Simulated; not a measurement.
# S8Na4As4, LDA: a self-consistent calculation at fixed positions

Program: an electronic-structure code (development build), plane waves with its own PAW datasets. The cell matches entry 2107325 of the Crystallography Open Database, at 0.995 times its volume per atom.

## Input

Lengths are in Å, energies in eV and positions fractional. Keys for the starting density, mixing and convergence are left out.

```yaml
crystal:
  lattice:
    - [4.140847, 0.0, 4.13275]
    - [0.0, 11.273351, 0.0]
    - [-3.719846, 0.0, 4.13275]
  atoms:
    - { symbol: S, position: [0.5922, 0.1242, 0.2247] }
    - { symbol: S, position: [0.4078, 0.6242, 0.2753] }
    - { symbol: S, position: [0.4078, 0.8758, 0.7753] }
    - { symbol: S, position: [0.5922, 0.3758, 0.7247] }
    - { symbol: Na, position: [0.5095, 0.1246, 0.7313] }
    - { symbol: Na, position: [0.4905, 0.6246, 0.7687] }
    - { symbol: Na, position: [0.4905, 0.8754, 0.2687] }
    - { symbol: Na, position: [0.5095, 0.3754, 0.2313] }
    - { symbol: S, position: [0.0232, 0.1607, 0.6303] }
    - { symbol: S, position: [0.9768, 0.6607, 0.8697] }
    - { symbol: S, position: [0.9768, 0.8393, 0.3697] }
    - { symbol: S, position: [0.0232, 0.3393, 0.1303] }
    - { symbol: As, position: [0.9606, 0.1416, 0.2221] }
    - { symbol: As, position: [0.0394, 0.6416, 0.2779] }
    - { symbol: As, position: [0.0394, 0.8584, 0.7779] }
    - { symbol: As, position: [0.9606, 0.3584, 0.7221] }
kpoints:
  mp_grid: { grid: [3, 2, 3], shift: [0.5, 0.0, 0.5] }
magnetization:
  spin_polarized: false
scf:
  occupations: { method: methfessel_paxton, width: 0.181 }
  lower_state_search: "off"
hamiltonian:
  pseudopotentials: { kind: paw }
  xc: lda
basis:
  ecutwfc: 420
```

## Result

- Free energy: -31926.7842 eV per cell, -1995.4240 eV per atom (its zero depends on the PAW datasets)
- Energy extrapolated to zero smearing: -31926.7842 eV per cell
- Valence electrons: 144
- k-points at the start of the run: 10
- Spin: not polarised

Electrons near each atom are the smooth valence density's integral over a sphere (radii in Å: S 1.32, Na 1.40, As 1.40). The spheres may overlap, only waves up to 11 Å⁻¹ are summed, and the values aren't ionic charges.

| Atom | Electrons |
|---|---|
| S 1 | 5.37 |
| S 2 | 5.37 |
| S 3 | 5.37 |
| S 4 | 5.37 |
| Na 5 | 8.29 |
| Na 6 | 8.29 |
| Na 7 | 8.29 |
| Na 8 | 8.29 |
| S 9 | 5.32 |
| S 10 | 5.32 |
| S 11 | 5.32 |
| S 12 | 5.32 |
| As 13 | 14.15 |
| As 14 | 14.15 |
| As 15 | 14.15 |
| As 16 | 14.15 |

Long-wave Fourier components of the smooth valence density, as the integral over the cell of the density times exp(-iG·r), in electrons:

| h k l | d, Å | Re | Im |
|---|---|---|---|
| 1 0 0 | 5.843 | 21.3 | 0.00 |
| 0 2 0 | 5.637 | -18.6 | 0.00 |
| 1 1 0 | 5.187 | 15.9 | 0.00 |
| 1 -1 0 | 5.187 | -15.9 | 0.00 |
| 0 1 1 | 4.981 | -1.42 | 0.00 |
| 0 1 -1 | 4.981 | -1.42 | 0.00 |
| 1 2 0 | 4.057 | -16.0 | 0.00 |
| 1 -2 0 | 4.057 | -16.0 | 0.00 |
| 0 2 1 | 3.956 | -20.4 | 0.00 |
| 0 2 -1 | 3.956 | 20.4 | 0.00 |
| 1 1 1 | 3.880 | 13.0 | 0.00 |
| 1 -1 1 | 3.880 | 13.0 | 0.00 |
| 1 1 -1 | 3.707 | -10.9 | 0.00 |
| 1 -1 -1 | 3.707 | -10.9 | 0.00 |

This state isn't known to be the ground state.
